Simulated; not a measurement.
# HoCo3B2, PBE: a self-consistent calculation at fixed positions

Program: an electronic-structure code (development build), plane waves with its own PAW datasets. The cell is strained, with displaced atoms. It was generated, and needn't be a real material.

## Input

Lengths are in Å, energies in eV and positions fractional. Keys for the starting density, mixing and convergence are left out.

```yaml
crystal:
  lattice:
    - [5.086012, -0.157594, -0.07186]
    - [-2.679486, 4.249928, 0.088744]
    - [-0.043291, 0.036739, 3.162124]
  atoms:
    - { symbol: Ho, position: [0.015173, 0.033695, 0.951363] }
    - { symbol: Co, position: [0.523859, 0.002911, 0.475403] }
    - { symbol: Co, position: [0.520198, 0.516214, 0.509223] }
    - { symbol: Co, position: [0.972765, 0.496906, 0.461861] }
    - { symbol: B, position: [0.316235, 0.646604, 0.087932] }
    - { symbol: B, position: [0.62555, 0.289371, 0.017384] }
kpoints:
  mp_grid: { grid: [4, 4, 6], shift: [0.5, 0.5, 0.5] }
magnetization:
  spin_polarized: false
scf:
  occupations: { method: fermi_dirac, width: 0.0154 }
  lower_state_search: "off"
hamiltonian:
  pseudopotentials: { kind: paw }
  xc: pbe
basis:
  ecutwfc: 420
```

## Result

- Free energy: -27008.0507 eV per cell, -4501.3418 eV per atom (its zero depends on the PAW datasets)
- Energy extrapolated to zero smearing: -27008.0349 eV per cell
- Valence electrons: 78
- k-points at the start of the run: 48
- Spin: not polarised

Electrons near each atom are the smooth valence density's integral over a sphere (radii in Å: Ho 1.40, Co 1.39, B 1.15). The spheres may overlap, only waves up to 11 Å⁻¹ are summed, and the values aren't ionic charges.

| Atom | Electrons |
|---|---|
| Ho 1 | 19.18 |
| Co 2 | 17.58 |
| Co 3 | 17.24 |
| Co 4 | 17.40 |
| B 5 | 3.08 |
| B 6 | 3.09 |

Long-wave Fourier components of the smooth valence density, as its integral over the cell times exp(-iG·r), in electrons:

| h k l | d, Å | Re | Im |
|---|---|---|---|
| 1 -1 0 | 4.462 | 0.16 | 1.34 |
| 1 0 0 | 4.218 | -0.30 | 4.47 |
| 0 1 0 | 4.164 | -0.07 | -2.89 |
| 0 0 1 | 3.160 | -22.1 | -1.16 |
| 1 -1 -1 | 2.624 | 21.8 | -7.59 |
| 0 1 1 | 2.546 | 22.5 | 0.76 |
| 1 0 -1 | 2.542 | 21.3 | -8.51 |
| 2 -1 0 | 2.538 | 2.61 | -4.48 |
| 1 -1 1 | 2.537 | 21.0 | 10.8 |
| 1 0 1 | 2.517 | 22.3 | -3.86 |
| 1 -2 0 | 2.503 | 1.60 | 5.22 |
| 0 1 -1 | 2.490 | 20.3 | -7.48 |
| 1 1 0 | 2.373 | 1.29 | -5.42 |
| 2 -2 0 | 2.231 | 40.0 | 2.37 |

This state isn't known to be the ground state.
